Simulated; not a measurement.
# I6Cs2Pt, PBE: a self-consistent calculation at fixed positions

Program: an electronic-structure code (development build), plane waves with its own PAW datasets. The cell matches entry 1530777 of the Crystallography Open Database, at 0.979 times its volume per atom.

## Input

Lengths are in Å, energies in eV and positions fractional. Keys for the starting density, mixing and convergence are left out.

```yaml
crystal:
  lattice:
    - [0.0, 5.641196, 5.641196]
    - [5.641196, 0.0, 5.641196]
    - [5.641196, 5.641196, 0.0]
  atoms:
    - { symbol: I, position: [0.7647, 0.2353, 0.2353] }
    - { symbol: I, position: [0.2353, 0.7647, 0.2353] }
    - { symbol: I, position: [0.2353, 0.7647, 0.7647] }
    - { symbol: I, position: [0.7647, 0.2353, 0.7647] }
    - { symbol: I, position: [0.2353, 0.2353, 0.7647] }
    - { symbol: I, position: [0.7647, 0.7647, 0.2353] }
    - { symbol: Cs, position: [0.25, 0.25, 0.25] }
    - { symbol: Cs, position: [0.75, 0.75, 0.75] }
    - { symbol: Pt, position: [0.0, 0.0, 0.0] }
kpoints:
  mp_grid: { grid: [3, 3, 3], shift: [0.0, 0.0, 0.0] }
magnetization:
  spin_polarized: false
scf:
  occupations: { method: fermi_dirac }
  lower_state_search: "off"
hamiltonian:
  pseudopotentials: { kind: paw }
  xc: pbe
basis:
  ecutwfc: 420
```

## Result

- Free energy: -68949.2421 eV per cell, -7661.0269 eV per atom (its zero depends on the PAW datasets)
- Energy extrapolated to zero smearing: -68949.2361 eV per cell
- Valence electrons: 138
- k-points at the start of the run: 4
- Spin: not polarised

Electrons near each atom are the smooth valence density's integral over a sphere (radii in Å: I 1.40, Cs 1.40, Pt 1.40). The spheres may overlap, only waves up to 11 Å⁻¹ are summed, and the values aren't ionic charges.

| Atom | Electrons |
|---|---|
| I 1 | 15.12 |
| I 2 | 15.12 |
| I 3 | 15.12 |
| I 4 | 15.12 |
| I 5 | 15.12 |
| I 6 | 15.12 |
| Cs 7 | 6.69 |
| Cs 8 | 6.69 |
| Pt 9 | 17.03 |

Long-wave Fourier components of the smooth valence density, as its integral over the cell times exp(-iG·r), in electrons:

| h k l | d, Å | Re | Im |
|---|---|---|---|
| 0 0 1 | 6.514 | 24.3 | 0.00 |
| 0 1 0 | 6.514 | 24.3 | 0.00 |
| 1 0 0 | 6.514 | 24.3 | 0.00 |
| 1 1 1 | 6.514 | 24.3 | 0.00 |
| 0 1 1 | 5.641 | 31.9 | 0.00 |
| 1 0 1 | 5.641 | 31.9 | 0.00 |
| 1 1 0 | 5.641 | 31.9 | 0.00 |
| 1 2 1 | 3.989 | -1.64 | 0.00 |
| 2 1 1 | 3.989 | -1.64 | 0.00 |
| 0 1 -1 | 3.989 | -1.64 | 0.00 |
| 1 0 -1 | 3.989 | -1.64 | 0.00 |
| 1 1 2 | 3.989 | -1.64 | 0.00 |
| 1 -1 0 | 3.989 | -1.64 | 0.00 |
| 0 1 2 | 3.402 | 9.99 | 0.00 |

This state isn't known to be the ground state.
